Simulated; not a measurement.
# SnO3Ca, r2SCAN: a self-consistent calculation at fixed positions

Program: an electronic-structure code (development build), plane waves with its own PAW datasets. The cell matches entry 1541988 of the Crystallography Open Database, at 1.043 times its volume per atom.

## Input

Lengths are in Å, energies in eV and positions fractional. Keys for the starting density, mixing and convergence are left out.

```yaml
crystal:
  lattice:
    - [3.854218, 0.0, 0.0]
    - [0.0, 3.854218, 0.0]
    - [0.0, 0.0, 3.854218]
  atoms:
    - { symbol: Sn, position: [0.0, 0.0, 0.0] }
    - { symbol: O, position: [0.0, 0.5, 0.5] }
    - { symbol: O, position: [0.5, 0.0, 0.5] }
    - { symbol: O, position: [0.5, 0.5, 0.0] }
    - { symbol: Ca, position: [0.5, 0.5, 0.5] }
kpoints:
  mp_grid: { grid: [5, 5, 5], shift: [0.0, 0.0, 0.0] }
magnetization:
  spin_polarized: false
scf:
  occupations: { method: fermi_dirac }
  lower_state_search: "off"
hamiltonian:
  pseudopotentials: { kind: paw }
  xc: r2scan
basis:
  ecutwfc: 500
```

## Result

- Free energy: -9560.0722 eV per cell, -1912.0144 eV per atom (its zero depends on the PAW datasets)
- Energy extrapolated to zero smearing: -9560.0408 eV per cell
- Valence electrons: 42
- k-points at the start of the run: 10
- Spin: not polarised

Electrons near each atom are the smooth valence density's integral over a sphere (radii in Å: Sn 1.40, O 0.95, Ca 1.40). The spheres may overlap, only waves up to 11 Å⁻¹ are summed, and the values aren't ionic charges.

| Atom | Electrons |
|---|---|
| Sn 1 | 11.77 |
| O 2 | 5.68 |
| O 3 | 5.68 |
| O 4 | 5.68 |
| Ca 5 | 10.61 |

Long-wave Fourier components of the smooth valence density, as the integral over the cell of the density times exp(-iG·r), in electrons:

| h k l | d, Å | Re | Im |
|---|---|---|---|
| 0 0 1 | 3.854 | -2.44 | 0.00 |
| 0 1 0 | 3.854 | -2.44 | 0.00 |
| 1 0 0 | 3.854 | -2.44 | 0.00 |
| 0 1 1 | 2.725 | 8.47 | 0.00 |
| 0 1 -1 | 2.725 | 8.47 | 0.00 |
| 1 0 1 | 2.725 | 8.47 | 0.00 |
| 1 0 -1 | 2.725 | 8.47 | 0.00 |
| 1 1 0 | 2.725 | 8.47 | 0.00 |
| 1 -1 0 | 2.725 | 8.47 | 0.00 |
| 1 1 1 | 2.225 | 12.2 | 0.00 |
| 1 1 -1 | 2.225 | 12.2 | 0.00 |
| 1 -1 1 | 2.225 | 12.2 | 0.00 |
| 1 -1 -1 | 2.225 | 12.2 | 0.00 |
| 0 0 2 | 1.927 | 17.1 | 0.00 |

This state isn't known to be the ground state.
